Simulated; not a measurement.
# Ba2PdO3, a composed functional: a self-consistent calculation at fixed positions

Program: an electronic-structure code (development build), plane waves with its own PAW datasets. The cell is strained, with displaced atoms. It was generated, and needn't be a real material.

## Input

Lengths are in Å, energies in eV and positions fractional. Keys for the starting density, mixing and convergence are left out.

```yaml
crystal:
  lattice:
    - [-0.0159, -0.06283, 3.797821]
    - [0.021773, -4.04278, 0.066823]
    - [6.798297, 2.017223, -1.959956]
  atoms:
    - { symbol: Ba, position: [0.443694, 0.363786, 0.719849] }
    - { symbol: Ba, position: [0.655025, 0.642376, 0.275136] }
    - { symbol: Pd, position: [0.97448, 0.98442, 0.94907] }
    - { symbol: O, position: [0.975226, 0.525424, 0.997789] }
    - { symbol: O, position: [0.075338, 0.139483, 0.298481] }
    - { symbol: O, position: [0.781428, 0.830833, 0.698704] }
kpoints:
  mp_grid: { grid: [5, 5, 3], shift: [0.0, 0.0, 0.5] }
magnetization:
  spin_polarized: false
scf:
  occupations: { method: cold, width: 0.0766 }
  lower_state_search: "off"
hamiltonian:
  pseudopotentials: { kind: paw }
  xc: { exchange: rpbe, correlation: none }
basis:
  ecutwfc: 420
```

## Result

- Free energy: -20351.8493 eV per cell, -3391.9749 eV per atom (its zero depends on the PAW datasets)
- Energy extrapolated to zero smearing: -20351.8493 eV per cell
- Valence electrons: 56
- k-points at the start of the run: 38
- Spin: not polarised

Electrons near each atom are the smooth valence density's integral over a sphere (radii in Å: Ba 1.40, Pd 1.40, O 0.95). The spheres may overlap, only waves up to 11 Å⁻¹ are summed, and the values aren't ionic charges.

| Atom | Electrons |
|---|---|
| Ba 1 | 7.59 |
| Ba 2 | 7.47 |
| Pd 3 | 18.03 |
| O 4 | 5.72 |
| O 5 | 5.60 |
| O 6 | 5.88 |

Long-wave Fourier components of the smooth valence density, as its integral over the cell times exp(-iG·r), in electrons:

| h k l | d, Å | Re | Im |
|---|---|---|---|
| 0 0 1 | 6.801 | 15.0 | 5.03 |
| 0 1 0 | 3.885 | 7.83 | 2.74 |
| 0 1 -1 | 3.862 | 7.98 | -1.29 |
| 1 0 -1 | 3.664 | 18.9 | 2.61 |
| 1 0 0 | 3.648 | 16.3 | 7.69 |
| 0 0 2 | 3.400 | -1.11 | 7.35 |
| 0 1 1 | 3.033 | 3.53 | 4.49 |
| 0 1 -2 | 3.001 | 2.86 | -6.13 |
| 1 0 -2 | 2.923 | 12.5 | -10.3 |
| 1 0 1 | 2.898 | 11.3 | 0.77 |
| 1 1 -1 | 2.814 | 19.8 | 1.84 |
| 1 -1 0 | 2.722 | 19.9 | 0.75 |
| 1 1 0 | 2.601 | 3.62 | 1.24 |
| 1 1 -2 | 2.599 | 1.36 | -4.29 |

This state isn't known to be the ground state.
